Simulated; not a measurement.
# Sn4Pd4Sm4, a composed functional: a self-consistent calculation at fixed positions

Program: an electronic-structure code (development build), plane waves with its own PAW datasets. The cell is strained, with displaced atoms. It was generated, and needn't be a real material.

## Input

Lengths are in Å, energies in eV and positions fractional. Keys for the starting density, mixing and convergence are left out.

```yaml
crystal:
  lattice:
    - [7.382826, 0.254583, 0.12004]
    - [0.161126, 4.550525, 0.038833]
    - [0.1302, 0.066551, 8.290495]
  atoms:
    - { symbol: Sn, position: [0.309258, 0.251537, 0.40622] }
    - { symbol: Sn, position: [0.193652, 0.749381, 0.917348] }
    - { symbol: Sn, position: [0.807682, 0.260922, 0.090801] }
    - { symbol: Sn, position: [0.701794, 0.757019, 0.582676] }
    - { symbol: Pd, position: [0.193881, 0.255523, 0.071835] }
    - { symbol: Pd, position: [0.305548, 0.738167, 0.591921] }
    - { symbol: Pd, position: [0.698643, 0.234868, 0.41439] }
    - { symbol: Pd, position: [0.798577, 0.75577, 0.915649] }
    - { symbol: Sm, position: [0.009911, 0.243347, 0.699669] }
    - { symbol: Sm, position: [0.503808, 0.749599, 0.224907] }
    - { symbol: Sm, position: [0.50626, 0.226362, 0.782314] }
    - { symbol: Sm, position: [0.008535, 0.747775, 0.295128] }
kpoints:
  mp_grid: { grid: [3, 4, 2], shift: [0.0, 0.0, 0.0] }
magnetization:
  spin_polarized: false
scf:
  occupations: { method: fermi_dirac, width: 0.0255 }
  lower_state_search: standard
hamiltonian:
  pseudopotentials: { kind: paw }
  xc: { exchange: r2scan, correlation: pbesol }
basis:
  ecutwfc: 500
```

## Result

- Free energy: -85233.8605 eV per cell, -7102.8217 eV per atom (its zero depends on the PAW datasets)
- Energy extrapolated to zero smearing: -85233.8398 eV per cell
- Valence electrons: 192
- k-points at the start of the run: 14
- Spin: not polarised

Electrons near each atom are the smooth valence density's integral over a sphere (radii in Å: Sn 1.40, Pd 1.40, Sm 1.40). The spheres may overlap, only waves up to 11 Å⁻¹ are summed, and the values aren't ionic charges.

| Atom | Electrons |
|---|---|
| Sn 1 | 12.45 |
| Sn 2 | 12.44 |
| Sn 3 | 12.41 |
| Sn 4 | 12.47 |
| Pd 5 | 17.42 |
| Pd 6 | 17.38 |
| Pd 7 | 17.43 |
| Pd 8 | 17.36 |
| Sm 9 | 13.69 |
| Sm 10 | 13.72 |
| Sm 11 | 13.70 |
| Sm 12 | 13.70 |

Long-wave Fourier components of the smooth valence density, as the integral over the cell of the density times exp(-iG·r), in electrons:

| h k l | d, Å | Re | Im |
|---|---|---|---|
| 0 0 1 | 8.287 | -2.12 | 0.15 |
| 1 0 0 | 7.367 | 0.23 | -0.09 |
| 1 0 1 | 5.593 | 20.5 | -1.09 |
| 1 0 -1 | 5.423 | 17.7 | -1.14 |
| 0 1 0 | 4.542 | 1.97 | 0.18 |
| 0 0 2 | 4.143 | 7.66 | 1.26 |
| 0 1 1 | 4.008 | -7.89 | 1.60 |
| 1 1 0 | 3.992 | -1.95 | 2.64 |
| 0 1 -1 | 3.958 | 5.97 | -2.49 |
| 1 -1 0 | 3.752 | -1.42 | 3.53 |
| 2 0 0 | 3.683 | -30.8 | -3.00 |
| 1 0 2 | 3.660 | -8.42 | -1.88 |
| 1 1 1 | 3.639 | -14.0 | -3.47 |
| 1 0 -2 | 3.564 | 15.4 | 2.21 |

This state isn't known to be the ground state. Spin polarisation was switched off, and a magnetic state may lie much lower.
